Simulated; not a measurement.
# CeIn5Co, r2SCAN: a self-consistent calculation at fixed positions

Program: an electronic-structure code (development build), plane waves with its own PAW datasets. The cell is disordered. It was generated, and needn't be a real material.

## Input

Lengths are in Å, energies in eV and positions fractional. Keys for the starting density, mixing and convergence are left out.

```yaml
crystal:
  lattice:
    - [5.822519, 0.119091, -0.657193]
    - [0.156491, 5.179248, -0.424719]
    - [1.0081, -0.616588, 5.809379]
  atoms:
    - { symbol: Ce, position: [0.683235, 0.047907, 0.399237] }
    - { symbol: In, position: [0.025477, 0.440123, 0.669863] }
    - { symbol: In, position: [0.870814, 0.966218, 0.870124] }
    - { symbol: In, position: [0.416196, 0.73712, 0.751936] }
    - { symbol: In, position: [0.205349, 0.999517, 0.186454] }
    - { symbol: Co, position: [0.510061, 0.345775, 0.015933] }
    - { symbol: In, position: [0.948294, 0.483361, 0.174017] }
kpoints:
  mp_grid: { grid: [3, 4, 3], shift: [0.0, 0.5, 0.5] }
magnetization:
  spin_polarized: false
scf:
  occupations: { method: fermi_dirac, width: 0.0671 }
  lower_state_search: standard
hamiltonian:
  pseudopotentials: { kind: paw }
  xc: r2scan
basis:
  ecutwfc: 500
```

## Result

- Free energy: -39778.3458 eV per cell, -5682.6208 eV per atom (its zero depends on the PAW datasets)
- Energy extrapolated to zero smearing: -39778.2752 eV per cell
- Valence electrons: 94
- k-points at the start of the run: 18
- Spin: not polarised

Electrons near each atom are the smooth valence density's integral over a sphere (radii in Å: Ce 1.40, In 1.40, Co 1.39). The spheres may overlap, only waves up to 11 Å⁻¹ are summed, and the values aren't ionic charges.

| Atom | Electrons |
|---|---|
| Ce 1 | 9.32 |
| In 2 | 11.50 |
| In 3 | 11.61 |
| In 4 | 11.46 |
| In 5 | 11.59 |
| Co 6 | 16.18 |
| In 7 | 11.52 |

Long-wave Fourier components of the smooth valence density, as its integral over the cell times exp(-iG·r), in electrons:

| h k l | d, Å | Re | Im |
|---|---|---|---|
| 1 0 0 | 5.837 | 3.15 | 2.84 |
| 0 0 1 | 5.819 | 20.0 | 1.80 |
| 0 1 0 | 5.103 | -0.95 | -7.23 |
| 1 0 1 | 4.270 | -7.85 | -3.59 |
| 0 1 -1 | 4.239 | 7.77 | -2.21 |
| 1 0 -1 | 3.986 | -6.22 | 1.74 |
| 1 1 0 | 3.984 | 3.29 | 3.29 |
| 1 -1 0 | 3.714 | -7.32 | -0.19 |
| 0 1 1 | 3.530 | -13.1 | -11.8 |
| 1 1 -1 | 3.444 | 16.2 | 2.21 |
| 1 -1 1 | 3.416 | -7.58 | -15.8 |
| 1 1 1 | 3.150 | 9.53 | 11.8 |
| 2 0 0 | 2.918 | 19.3 | 7.30 |
| 0 0 2 | 2.910 | -7.81 | -8.47 |

This state isn't known to be the ground state.
